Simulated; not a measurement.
# Ca2F2S2, PBE: a self-consistent calculation at fixed positions

Program: an electronic-structure code (development build), plane waves with its own PAW datasets. The cell is a known structure type with other elements put in, then strained and with its atoms displaced. It was generated, and needn't be a real material.

## Input

Lengths are in Å, energies in eV and positions fractional. Keys for the starting density, mixing and convergence are left out.

```yaml
crystal:
  lattice:
    - [3.861026, 0.074389, -0.043926]
    - [0.074389, 3.831404, 0.019639]
    - [-0.077228, 0.034528, 6.844686]
  atoms:
    - { symbol: Ca, position: [0.231433, 0.251159, 0.214197] }
    - { symbol: Ca, position: [0.743204, 0.714839, 0.732379] }
    - { symbol: F, position: [0.690813, 0.228707, 0.000136] }
    - { symbol: F, position: [0.253408, 0.74771, 0.016598] }
    - { symbol: S, position: [0.277589, 0.254579, 0.641236] }
    - { symbol: S, position: [0.712141, 0.700902, 0.348753] }
kpoints:
  mp_grid: { grid: [5, 5, 3], shift: [0.0, 0.5, 0.5] }
magnetization:
  spin_polarized: false
scf:
  occupations: { method: fermi_dirac }
  lower_state_search: "off"
hamiltonian:
  pseudopotentials: { kind: paw }
  xc: pbe
basis:
  ecutwfc: 420
```

## Result

- Free energy: -7061.2804 eV per cell, -1176.8801 eV per atom (its zero depends on the PAW datasets)
- Energy extrapolated to zero smearing: -7061.1948 eV per cell
- Valence electrons: 46
- k-points at the start of the run: 38
- Spin: not polarised

Electrons near each atom are the smooth valence density's integral over a sphere (radii in Å: Ca 1.40, F 0.96, S 1.32). The spheres may overlap, only waves up to 11 Å⁻¹ are summed, and the values aren't ionic charges.

| Atom | Electrons |
|---|---|
| Ca 1 | 8.53 |
| Ca 2 | 8.52 |
| F 3 | 6.67 |
| F 4 | 6.68 |
| S 5 | 5.20 |
| S 6 | 5.18 |

Long-wave Fourier components of the smooth valence density, as its integral over the cell times exp(-iG·r), in electrons:

| h k l | d, Å | Re | Im |
|---|---|---|---|
| 0 0 1 | 6.843 | 8.21 | -0.75 |
| 1 0 0 | 3.858 | -3.39 | -0.41 |
| 0 1 0 | 3.829 | -2.05 | -0.27 |
| 0 0 2 | 3.421 | -1.63 | -5.48 |
| 1 0 -1 | 3.394 | 6.55 | -1.48 |
| 0 1 1 | 3.357 | -5.10 | -2.37 |
| 1 0 1 | 3.328 | -9.09 | -3.00 |
| 0 1 -1 | 3.326 | 7.93 | -1.20 |
| 1 1 0 | 2.772 | -4.49 | -0.13 |
| 1 -1 0 | 2.667 | 3.91 | -1.75 |
| 1 0 -2 | 2.590 | 3.77 | -0.53 |
| 1 1 -1 | 2.577 | 11.4 | 3.36 |
| 0 1 2 | 2.565 | -1.62 | -0.66 |
| 1 1 1 | 2.562 | 10.5 | 2.14 |

This state isn't known to be the ground state.
